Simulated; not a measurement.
# BaBr2, PBE: a self-consistent calculation at fixed positions

Program: an electronic-structure code (development build), plane waves with its own PAW datasets. The cell is a known structure type with other elements put in, at an estimated volume. It was generated, and needn't be a real material.

## Input

Lengths are in Å, energies in eV and positions fractional. Keys for the starting density, mixing and convergence are left out.

```yaml
crystal:
  lattice:
    - [0.0, 3.843887, 3.843887]
    - [3.843887, 0.0, 3.843887]
    - [3.843887, 3.843887, 0.0]
  atoms:
    - { symbol: Ba, position: [0.0, 0.0, 0.0] }
    - { symbol: Br, position: [0.25, 0.25, 0.25] }
    - { symbol: Br, position: [0.75, 0.75, 0.75] }
kpoints:
  mp_grid: { grid: [4, 4, 4], shift: [0.0, 0.0, 0.0] }
magnetization:
  spin_polarized: false
scf:
  occupations: { method: fermi_dirac }
  lower_state_search: "off"
hamiltonian:
  pseudopotentials: { kind: paw }
  xc: pbe
basis:
  ecutwfc: 420
```

## Result

- Free energy: -11522.6871 eV per cell, -3840.8957 eV per atom (its zero depends on the PAW datasets)
- Energy extrapolated to zero smearing: -11522.6871 eV per cell
- Valence electrons: 24
- k-points at the start of the run: 8
- Spin: not polarised

Electrons near each atom are the smooth valence density's integral over a sphere (radii in Å: Ba 1.40, Br 1.40). The spheres may overlap, only waves up to 11 Å⁻¹ are summed, and the values aren't ionic charges.

| Atom | Electrons |
|---|---|
| Ba 1 | 7.31 |
| Br 2 | 6.12 |
| Br 3 | 6.12 |

Long-wave Fourier components of the smooth valence density, as the integral over the cell of the density times exp(-iG·r), in electrons:

| h k l | d, Å | Re | Im |
|---|---|---|---|
| 0 1 0 | 4.439 | 5.73 | 0.00 |
| 1 0 0 | 4.439 | 5.73 | 0.00 |
| 0 0 1 | 4.439 | 5.73 | 0.00 |
| 1 1 1 | 4.439 | 5.73 | 0.00 |
| 0 1 1 | 3.844 | -3.45 | 0.00 |
| 1 0 1 | 3.844 | -3.45 | 0.00 |
| 1 1 0 | 3.844 | -3.45 | 0.00 |
| 1 -1 0 | 2.718 | 7.51 | 0.00 |
| 0 1 -1 | 2.718 | 7.51 | 0.00 |
| 1 0 -1 | 2.718 | 7.51 | 0.00 |
| 1 2 1 | 2.718 | 7.51 | 0.00 |
| 2 1 1 | 2.718 | 7.51 | 0.00 |
| 1 1 2 | 2.718 | 7.51 | 0.00 |
| 0 2 1 | 2.318 | 1.82 | 0.00 |

This state isn't known to be the ground state.
